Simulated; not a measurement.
# YTe, PBEsol: a self-consistent calculation at fixed positions

Program: an electronic-structure code (development build), plane waves with its own PAW datasets. The cell is strained, with displaced atoms. It was generated, and needn't be a real material.

## Input

Lengths are in Å, energies in eV and positions fractional. Keys for the starting density, mixing and convergence are left out.

```yaml
crystal:
  lattice:
    - [-0.060021, 3.109777, 2.98429]
    - [2.826346, -0.016878, 2.941147]
    - [2.853825, 3.094112, -0.044357]
  atoms:
    - { symbol: "Y", position: [0.550425, 0.568053, 0.450407] }
    - { symbol: Te, position: [0.976793, 0.026968, 0.949516] }
kpoints:
  mp_grid: { grid: [5, 5, 5], shift: [0.5, 0.5, 0.5] }
magnetization:
  spin_polarized: false
scf:
  occupations: { method: fermi_dirac, width: 0.114 }
  lower_state_search: "off"
hamiltonian:
  pseudopotentials: { kind: paw }
  xc: pbesol
basis:
  ecutwfc: 420
```

## Result

- Free energy: -10698.6150 eV per cell, -5349.3075 eV per atom (its zero depends on the PAW datasets)
- Energy extrapolated to zero smearing: -10698.5932 eV per cell
- Valence electrons: 27
- k-points at the start of the run: 63
- Spin: not polarised

Electrons near each atom are the smooth valence density's integral over a sphere (radii in Å: Y 1.40, Te 1.40). The spheres may overlap, only waves up to 11 Å⁻¹ are summed, and the values aren't ionic charges.

| Atom | Electrons |
|---|---|
| Y 1 | 9.09 |
| Te 2 | 14.42 |

Long-wave Fourier components of the smooth valence density, as its integral over the cell times exp(-iG·r), in electrons:

| h k l | d, Å | Re | Im |
|---|---|---|---|
| 1 0 0 | 3.493 | 4.67 | 3.51 |
| 0 0 1 | 3.469 | 4.25 | 1.43 |
| 0 1 0 | 3.422 | 4.86 | 0.75 |
| 1 1 1 | 3.396 | 4.52 | 5.59 |
| 1 0 1 | 3.110 | 14.2 | 4.29 |
| 1 1 0 | 2.984 | 13.1 | -3.76 |
| 0 1 1 | 2.869 | 13.8 | 0.75 |
| 0 1 -1 | 2.154 | 8.23 | -5.25 |
| 2 1 1 | 2.152 | 8.39 | 0.59 |
| 1 -1 0 | 2.120 | 9.30 | 2.35 |
| 1 0 -1 | 2.100 | 8.76 | -2.89 |
| 1 1 2 | 2.098 | 8.32 | 3.29 |
| 1 2 1 | 2.038 | 7.99 | -1.44 |
| 2 0 1 | 1.865 | 2.07 | 3.86 |

This state isn't known to be the ground state.
